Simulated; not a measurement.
# Nd4Ge2Ni10, PBE: a self-consistent calculation at fixed positions

Program: an electronic-structure code (development build), plane waves with its own PAW datasets. The cell is a known structure type with other elements put in, then strained and with its atoms displaced. It was generated, and needn't be a real material.

## Input

Lengths are in Å, energies in eV and positions fractional. Keys for the starting density, mixing and convergence are left out.

```yaml
crystal:
  lattice:
    - [4.033935, 0.134063, -0.023798]
    - [1.767114, -7.819198, 0.097633]
    - [0.048663, 0.120177, -8.492724]
  atoms:
    - { symbol: Nd, position: [0.748526, 0.409513, 0.721166] }
    - { symbol: Nd, position: [0.197498, 0.602736, 0.237931] }
    - { symbol: Nd, position: [0.987119, 0.984569, 0.015291] }
    - { symbol: Nd, position: [0.007066, 0.996116, 0.492237] }
    - { symbol: Ge, position: [0.469078, 0.09436, 0.743836] }
    - { symbol: Ge, position: [0.56969, 0.868992, 0.245541] }
    - { symbol: Ni, position: [0.163636, 0.617486, 0.9013] }
    - { symbol: Ni, position: [0.833165, 0.358117, 0.403941] }
    - { symbol: Ni, position: [0.809188, 0.357092, 0.102256] }
    - { symbol: Ni, position: [0.193745, 0.569677, 0.580492] }
    - { symbol: Ni, position: [0.332147, 0.344927, 0.991693] }
    - { symbol: Ni, position: [0.677278, 0.703243, 0.481723] }
    - { symbol: Ni, position: [0.661706, 0.68041, 0.032406] }
    - { symbol: Ni, position: [0.368477, 0.308331, 0.502824] }
    - { symbol: Ni, position: [0.584248, 0.773158, 0.766168] }
    - { symbol: Ni, position: [0.390101, 0.19796, 0.250053] }
kpoints:
  mp_grid: { grid: [5, 3, 2], shift: [0.0, 0.0, 0.5] }
magnetization:
  spin_polarized: false
scf:
  occupations: { method: fermi_dirac }
  lower_state_search: "off"
hamiltonian:
  pseudopotentials: { kind: paw }
  xc: pbe
basis:
  ecutwfc: 420
```

## Result

- Free energy: -96308.9748 eV per cell, -6019.3109 eV per atom (its zero depends on the PAW datasets)
- Energy extrapolated to zero smearing: -96307.8027 eV per cell
- Valence electrons: 264
- k-points at the start of the run: 15
- Spin: not polarised

Electrons near each atom are the smooth valence density's integral over a sphere (radii in Å: Nd 1.40, Ge 1.40, Ni 1.38). The spheres may overlap, only waves up to 11 Å⁻¹ are summed, and the values aren't ionic charges.

| Atom | Electrons |
|---|---|
| Nd 1 | 11.73 |
| Nd 2 | 11.68 |
| Nd 3 | 11.52 |
| Nd 4 | 11.53 |
| Ge 5 | 12.94 |
| Ge 6 | 13.27 |
| Ni 7 | 17.74 |
| Ni 8 | 17.82 |
| Ni 9 | 17.75 |
| Ni 10 | 17.84 |
| Ni 11 | 17.81 |
| Ni 12 | 17.71 |
| Ni 13 | 17.92 |
| Ni 14 | 18.14 |
| Ni 15 | 17.50 |
| Ni 16 | 17.55 |

Long-wave Fourier components of the smooth valence density, as its integral over the cell times exp(-iG·r), in electrons:

| h k l | d, Å | Re | Im |
|---|---|---|---|
| 0 0 1 | 8.490 | -1.46 | -8.11 |
| 0 1 0 | 7.871 | -45.8 | -0.90 |
| 0 1 -1 | 5.853 | 21.4 | 12.5 |
| 0 1 1 | 5.695 | -23.4 | 4.50 |
| 0 0 2 | 4.245 | 30.3 | -4.40 |
| 1 0 0 | 3.964 | -31.9 | 3.61 |
| 0 2 0 | 3.936 | -34.7 | 4.62 |
| 1 1 0 | 3.843 | -33.7 | 5.46 |
| 0 1 -2 | 3.780 | -28.9 | -6.85 |
| 0 1 2 | 3.694 | -39.5 | 1.35 |
| 1 0 1 | 3.615 | 9.29 | -5.28 |
| 0 2 -1 | 3.609 | -20.3 | -15.6 |
| 1 0 -1 | 3.568 | -8.26 | 4.00 |
| 0 2 1 | 3.534 | 18.3 | 13.1 |

This state isn't known to be the ground state.
